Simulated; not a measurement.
# B8Fe2Tl2, r2SCAN +U: a self-consistent calculation at fixed positions

Program: an electronic-structure code (development build), plane waves with its own PAW datasets. The cell is a known structure type with other elements put in, at an estimated volume. It was generated, and needn't be a real material.

## Input

Lengths are in Å, energies in eV and positions fractional. Keys for the starting density, mixing and convergence are left out.

```yaml
crystal:
  lattice:
    - [-5.277681, 0.0, 0.0]
    - [0.0, 0.0, 3.835682]
    - [0.0, 6.727369, 1.917841]
  atoms:
    - { symbol: B, position: [0.9926, 0.0799, 0.8402] }
    - { symbol: B, position: [0.4926, 0.9201, 0.1598] }
    - { symbol: B, position: [0.2764, 0.669, 0.662] }
    - { symbol: B, position: [0.7764, 0.331, 0.338] }
    - { symbol: Fe, position: [0.99884, 0.58647, 0.82706] }
    - { symbol: Fe, position: [0.49884, 0.41353, 0.17294] }
    - { symbol: Tl, position: [0.54, 0.15076, 0.69848] }
    - { symbol: Tl, position: [0.04, 0.84924, 0.30152] }
    - { symbol: B, position: [0.801, 0.6989, 0.6022] }
    - { symbol: B, position: [0.301, 0.3011, 0.3978] }
    - { symbol: B, position: [0.1645, 0.4689, 0.0622] }
    - { symbol: B, position: [0.6645, 0.5311, 0.9378] }
kpoints:
  mp_grid: { grid: [4, 5, 3], shift: [0.0, 0.5, 0.0] }
magnetization:
  spin_polarized: false
scf:
  occupations: { method: gaussian, width: 0.0585 }
  lower_state_search: "off"
hamiltonian:
  pseudopotentials: { kind: paw }
  xc: r2scan
  hubbard:
    projectors: all-electron-ortho-atomic
    sites: [{ species: Fe, l: d, u: 2.76, j: 0.44 }]
basis:
  ecutwfc: 500
```

## Result

- Free energy: -33116.5197 eV per cell, -2759.7100 eV per atom (its zero depends on the PAW datasets)
- Energy extrapolated to zero smearing: -33116.5136 eV per cell
- Valence electrons: 82
- k-points at the start of the run: 24
- Spin: not polarised

Electrons near each atom are the smooth valence density's integral over a sphere (radii in Å: B 1.15, Fe 1.40, Tl 1.40). The spheres may overlap, only waves up to 11 Å⁻¹ are summed, and the values aren't ionic charges.

| Atom | Electrons |
|---|---|
| B 1 | 2.69 |
| B 2 | 2.69 |
| B 3 | 2.70 |
| B 4 | 2.70 |
| Fe 5 | 17.71 |
| Fe 6 | 17.71 |
| Tl 7 | 11.59 |
| Tl 8 | 11.59 |
| B 9 | 2.74 |
| B 10 | 2.74 |
| B 11 | 2.89 |
| B 12 | 2.89 |

Eigenvalues of the Hubbard occupation matrices (for one spin):

- Fe 5 3d: 0.67 0.68 0.69 0.72 0.75
- Fe 6 3d: 0.67 0.68 0.69 0.72 0.75

Long-wave Fourier components of the smooth valence density, as its integral over the cell times exp(-iG·r), in electrons:

| h k l | d, Å | Re | Im |
|---|---|---|---|
| 0 0 1 | 6.727 | 7.44 | 0.00 |
| 1 0 1 | 4.152 | -4.68 | 9.87 |
| 1 0 -1 | 4.152 | 4.68 | -9.87 |
| 0 1 0 | 3.689 | -15.5 | 0.00 |
| 0 1 1 | 3.689 | -15.5 | 0.00 |
| 0 0 2 | 3.364 | -25.8 | 0.00 |
| 1 1 0 | 3.023 | 2.21 | 21.9 |
| 1 1 1 | 3.023 | -2.21 | -21.9 |
| 1 -1 0 | 3.023 | -2.21 | -21.9 |
| 1 -1 -1 | 3.023 | 2.21 | 21.9 |
| 0 1 2 | 2.915 | -8.92 | 0.00 |
| 0 1 -1 | 2.915 | -8.92 | 0.00 |
| 1 0 2 | 2.837 | 0.43 | 26.9 |
| 1 0 -2 | 2.837 | -0.43 | -26.9 |

This state isn't known to be the ground state.
